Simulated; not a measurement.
# Sr2Mn2P2F2O, a composed functional: a self-consistent calculation at fixed positions

Program: an electronic-structure code (development build), plane waves with its own PAW datasets. The cell is a crystal's, with a point defect. It was generated, and needn't be a real material.

## Input

Lengths are in Å, energies in eV and positions fractional. Keys for the starting density, mixing and convergence are left out.

```yaml
crystal:
  lattice:
    - [4.239594, -0.127838, -0.027627]
    - [-0.127838, 4.320551, -0.043613]
    - [-0.062826, -0.09918, 9.671135]
  atoms:
    - { symbol: Sr, position: [0.231916, 0.215219, 0.337768] }
    - { symbol: Sr, position: [0.775533, 0.787972, 0.676024] }
    - { symbol: Mn, position: [0.223541, 0.762967, 0.990966] }
    - { symbol: Mn, position: [0.735019, 0.255867, 0.995582] }
    - { symbol: P, position: [0.783421, 0.712013, 0.140989] }
    - { symbol: P, position: [0.249713, 0.276731, 0.868983] }
    - { symbol: F, position: [0.277646, 0.744162, 0.481222] }
    - { symbol: F, position: [0.751088, 0.240964, 0.485526] }
    - { symbol: O, position: [0.921064, 0.782991, 0.404823] }
kpoints:
  mp_grid: { grid: [4, 4, 2], shift: [0.5, 0.5, 0.0] }
magnetization:
  spin_polarized: false
scf:
  occupations: { method: fermi_dirac }
  lower_state_search: "off"
hamiltonian:
  pseudopotentials: { kind: paw }
  xc:
    exchange: { pbe: { weight: 1.0, kappa: 0.503, mu: 0.1488 } }
    correlation: pbe
basis:
  ecutwfc: 420
```

## Result

- Free energy: -18381.3909 eV per cell, -2042.3768 eV per atom (its zero depends on the PAW datasets)
- Energy extrapolated to zero smearing: -18381.2053 eV per cell
- Valence electrons: 80
- k-points at the start of the run: 16
- Spin: not polarised

Electrons near each atom are the smooth valence density's integral over a sphere (radii in Å: Sr 1.40, Mn 1.40, P 1.39, F 0.96, O 0.95). The spheres may overlap, only waves up to 11 Å⁻¹ are summed, and the values aren't ionic charges.

| Atom | Electrons |
|---|---|
| Sr 1 | 8.05 |
| Sr 2 | 7.92 |
| Mn 3 | 14.33 |
| Mn 4 | 14.33 |
| P 5 | 4.32 |
| P 6 | 4.52 |
| F 7 | 6.63 |
| F 8 | 6.66 |
| O 9 | 5.42 |

Long-wave Fourier components of the smooth valence density, as its integral over the cell times exp(-iG·r), in electrons:

| h k l | d, Å | Re | Im |
|---|---|---|---|
| 0 0 1 | 9.669 | 7.44 | -3.39 |
| 0 0 2 | 4.835 | 32.0 | 10.8 |
| 0 1 0 | 4.314 | 3.43 | 4.80 |
| 1 0 0 | 4.234 | 6.82 | 2.70 |
| 0 1 -1 | 3.971 | 1.05 | -3.44 |
| 0 1 1 | 3.909 | -6.05 | -3.89 |
| 1 0 -1 | 3.898 | 2.53 | 0.62 |
| 1 0 1 | 3.858 | -6.91 | -4.31 |
| 0 1 -2 | 3.253 | -7.38 | -0.62 |
| 0 0 3 | 3.223 | 18.1 | -6.29 |
| 1 0 -2 | 3.207 | -10.6 | -2.77 |
| 0 1 2 | 3.186 | 6.73 | 1.61 |
| 1 0 2 | 3.163 | 11.3 | 3.62 |
| 1 -1 0 | 3.116 | -15.6 | -6.59 |

This state isn't known to be the ground state.
